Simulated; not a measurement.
# TeV3N6, PBE with on-site exact exchange: a self-consistent calculation at fixed positions

Program: an electronic-structure code (development build), plane waves with its own PAW datasets. The cell is a known structure type with other elements put in, at an estimated volume. It was generated, and needn't be a real material.

## Input

Lengths are in Å, energies in eV and positions fractional. Keys for the starting density, mixing and convergence are left out.

```yaml
crystal:
  lattice:
    - [5.22212092, 0.0, 0.0]
    - [-2.61105997, 4.52249114, 0.0]
    - [-2.61105997, 1.50749672, 4.69202851]
  atoms:
    - { symbol: Te, position: [0.148, 0.852, 0.444] }
    - { symbol: V, position: [0.648, 0.352, 0.944] }
    - { symbol: V, position: [0.352, 0.648, 0.056] }
    - { symbol: "N", position: [0.444, 0.25, 0.25] }
    - { symbol: "N", position: [0.75, 0.944, 0.25] }
    - { symbol: "N", position: [0.056, 0.556, 0.25] }
    - { symbol: V, position: [0.852, 0.148, 0.556] }
    - { symbol: "N", position: [0.556, 0.75, 0.75] }
    - { symbol: "N", position: [0.25, 0.056, 0.75] }
    - { symbol: "N", position: [0.944, 0.444, 0.75] }
kpoints:
  mp_grid: { grid: [4, 4, 4], shift: [0.0, 0.0, 0.5] }
magnetization:
  spin_polarized: true
scf:
  occupations: { method: fermi_dirac }
  lower_state_search: standard
hamiltonian:
  pseudopotentials: { kind: paw }
  xc: pbe
  hubbard:
    projectors: all-electron-ortho-atomic
    sites: [{ species: V, l: d, exx: { coeff: 0.19 } }]
basis:
  ecutwfc: 420
```

## Result

- Free energy: -18009.8560 eV per cell, -1800.9856 eV per atom (its zero depends on the PAW datasets)
- Energy extrapolated to zero smearing: -18009.8336 eV per cell
- Valence electrons: 85
- k-points at the start of the run: 32 (the crystal's symmetry wasn't imposed)
- Spin: collinear
- Total spin moment of the cell: about -3.0 μB

Electrons near each atom are the smooth valence density's integral over a sphere (radii in Å: Te 1.40, V 1.40, N 1.02). The spheres may overlap, only waves up to 11 Å⁻¹ are summed, and the values aren't ionic charges. The spin moments are the program's own, from other spheres that don't overlap.

| Atom | Electrons | Spin moment, μB |
|---|---|---|
| Te 1 | 14.66 | -0.02 |
| V 2 | 12.49 | -0.91 |
| V 3 | 12.53 | -0.91 |
| N 4 | 4.96 | 0.06 |
| N 5 | 4.95 | 0.08 |
| N 6 | 4.95 | 0.07 |
| V 7 | 12.55 | -0.90 |
| N 8 | 4.93 | 0.08 |
| N 9 | 4.93 | 0.09 |
| N 10 | 4.93 | 0.10 |

Long-wave Fourier components of the smooth valence density, as its integral over the cell times exp(-iG·r), in electrons:

| h k l | d, Å | Re | Im |
|---|---|---|---|
| 0 0 1 | 4.692 | -1.75 | -0.59 |
| 0 1 0 | 4.306 | 0.99 | 1.39 |
| 1 0 0 | 4.306 | 0.99 | -1.35 |
| 1 -1 -1 | 4.306 | 1.00 | 1.35 |
| 0 1 1 | 3.805 | -13.6 | -1.42 |
| 1 0 -1 | 3.805 | -13.6 | 1.36 |
| 1 -1 0 | 3.805 | -13.7 | -1.40 |
| 0 1 -1 | 2.777 | -24.5 | -0.46 |
| 1 0 1 | 2.777 | -24.6 | 0.46 |
| 1 -1 -2 | 2.777 | -24.5 | -0.48 |
| 1 1 0 | 2.611 | 21.3 | 0.05 |
| 1 -2 -1 | 2.611 | 21.2 | 0.06 |
| 2 -1 -1 | 2.611 | 21.3 | -0.05 |
| 0 1 2 | 2.390 | -0.04 | 0.48 |

This state isn't known to be the ground state.
